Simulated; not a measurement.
# PbTe, PBE: a self-consistent calculation at fixed positions

Program: an electronic-structure code (development build), plane waves with its own PAW datasets. The cell is a known structure type with other elements put in, then strained and with its atoms displaced. It was generated, and needn't be a real material.

## Input

Lengths are in Å, energies in eV and positions fractional. Keys for the starting density, mixing and convergence are left out.

```yaml
crystal:
  lattice:
    - [0.002147, 3.106031, 3.105595]
    - [3.050268, 0.006486, 3.101256]
    - [3.071901, 3.123325, -0.015147]
  atoms:
    - { symbol: Pb, position: [0.002813, 0.970983, 0.983359] }
    - { symbol: Te, position: [0.524688, 0.466219, 0.515166] }
kpoints:
  mp_grid: { grid: [5, 5, 5], shift: [0.5, 0.5, 0.0] }
magnetization:
  spin_polarized: false
scf:
  occupations: { method: fermi_dirac }
  lower_state_search: "off"
hamiltonian:
  pseudopotentials: { kind: paw }
  xc: pbe
basis:
  ecutwfc: 420
```

## Result

- Free energy: -18886.8116 eV per cell, -9443.4058 eV per atom (its zero depends on the PAW datasets)
- Energy extrapolated to zero smearing: -18886.8113 eV per cell
- Valence electrons: 30
- k-points at the start of the run: 63
- Spin: not polarised

Electrons near each atom are the smooth valence density's integral over a sphere (radii in Å: Pb 1.40, Te 1.40). The spheres may overlap, only waves up to 11 Å⁻¹ are summed, and the values aren't ionic charges.

| Atom | Electrons |
|---|---|
| Pb 1 | 12.01 |
| Te 2 | 14.20 |

Long-wave Fourier components of the smooth valence density, as its integral over the cell times exp(-iG·r), in electrons:

| h k l | d, Å | Re | Im |
|---|---|---|---|
| 0 0 1 | 3.593 | -2.05 | 1.94 |
| 1 1 1 | 3.570 | -2.35 | 2.73 |
| 1 0 0 | 3.567 | -1.92 | 1.51 |
| 0 1 0 | 3.560 | -1.95 | -0.69 |
| 1 0 1 | 3.111 | 17.1 | -1.76 |
| 1 1 0 | 3.111 | 17.3 | 1.82 |
| 0 1 1 | 3.060 | 16.8 | 3.26 |
| 0 1 -1 | 2.204 | 11.4 | 2.44 |
| 2 1 1 | 2.196 | 11.4 | -0.06 |
| 1 1 2 | 2.190 | 11.3 | 0.91 |
| 1 0 -1 | 2.188 | 11.6 | -1.00 |
| 1 2 1 | 2.175 | 11.0 | 3.29 |
| 1 -1 0 | 2.173 | 11.0 | -3.36 |
| 1 0 2 | 1.880 | -1.40 | 2.55 |

This state isn't known to be the ground state.
